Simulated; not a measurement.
# In2Ir3S2, r2SCAN: a self-consistent calculation at fixed positions

Program: an electronic-structure code (development build), plane waves with its own PAW datasets. The cell is a slab in vacuum. It was generated, and needn't be a real material.

## Input

Lengths are in Å, energies in eV and positions fractional. Keys for the starting density, mixing and convergence are left out.

```yaml
crystal:
  lattice:
    - [5.481049, 0.0, 0.0]
    - [-2.229325, -11.722718, 0.0]
    - [0.0, 0.0, 18.34523525]
  atoms:
    - { symbol: In, position: [0.800748, 0.230515, 0.5006161] }
    - { symbol: Ir, position: [0.466313, 0.035019, 0.47038165] }
    - { symbol: Ir, position: [0.787099, 0.734495, 0.51756142] }
    - { symbol: Ir, position: [0.317465, 0.225569, 0.51816177] }
    - { symbol: S, position: [0.424464, 0.400765, 0.49398194] }
    - { symbol: S, position: [0.170886, 0.045975, 0.53666443] }
    - { symbol: In, position: [0.952143, 0.560272, 0.46333557] }
kpoints:
  mp_grid: { grid: [4, 2, 1], shift: [0.5, 0.5, 0.0] }
magnetization:
  spin_polarized: false
scf:
  occupations: { method: fermi_dirac }
  lower_state_search: "off"
hamiltonian:
  pseudopotentials: { kind: paw }
  xc: r2scan
efield:
  axis: 3
  dipole_correction: true
basis:
  ecutwfc: 500
```

## Result

- Free energy: -48869.3903 eV per cell, -6981.3415 eV per atom (its zero depends on the PAW datasets)
- Energy extrapolated to zero smearing: -48869.1604 eV per cell
- Valence electrons: 89
- k-points at the start of the run: 4
- Spin: not polarised

Electrons near each atom are the smooth valence density's integral over a sphere (radii in Å: In 1.40, Ir 1.40, S 1.32). The spheres may overlap, only waves up to 11 Å⁻¹ are summed, and the values aren't ionic charges.

| Atom | Electrons |
|---|---|
| In 1 | 11.36 |
| Ir 2 | 16.03 |
| Ir 3 | 15.51 |
| Ir 4 | 16.26 |
| S 5 | 5.39 |
| S 6 | 5.79 |
| In 7 | 11.28 |

Long-wave Fourier components of the smooth valence density, as its integral over the cell times exp(-iG·r), in electrons:

| h k l | d, Å | Re | Im |
|---|---|---|---|
| 0 0 1 | 18.345 | -86.4 | -1.04 |
| 0 1 0 | 11.723 | 7.68 | -16.1 |
| 0 1 1 | 9.878 | -6.76 | 16.9 |
| 0 1 -1 | 9.878 | -8.14 | 14.6 |
| 0 0 2 | 9.173 | 79.2 | 1.89 |
| 0 1 2 | 7.224 | 5.54 | -17.0 |
| 0 1 -2 | 7.224 | 8.06 | -12.8 |
| 0 0 3 | 6.115 | -68.7 | -2.43 |
| 0 2 0 | 5.861 | -12.3 | -21.7 |
| 0 2 1 | 5.583 | 11.3 | 14.6 |
| 0 2 -1 | 5.583 | 13.7 | 27.4 |
| 0 1 3 | 5.422 | -4.25 | 16.2 |
| 0 1 -3 | 5.422 | -7.48 | 11.1 |
| 1 0 0 | 5.385 | -5.07 | 4.67 |

This state isn't known to be the ground state.
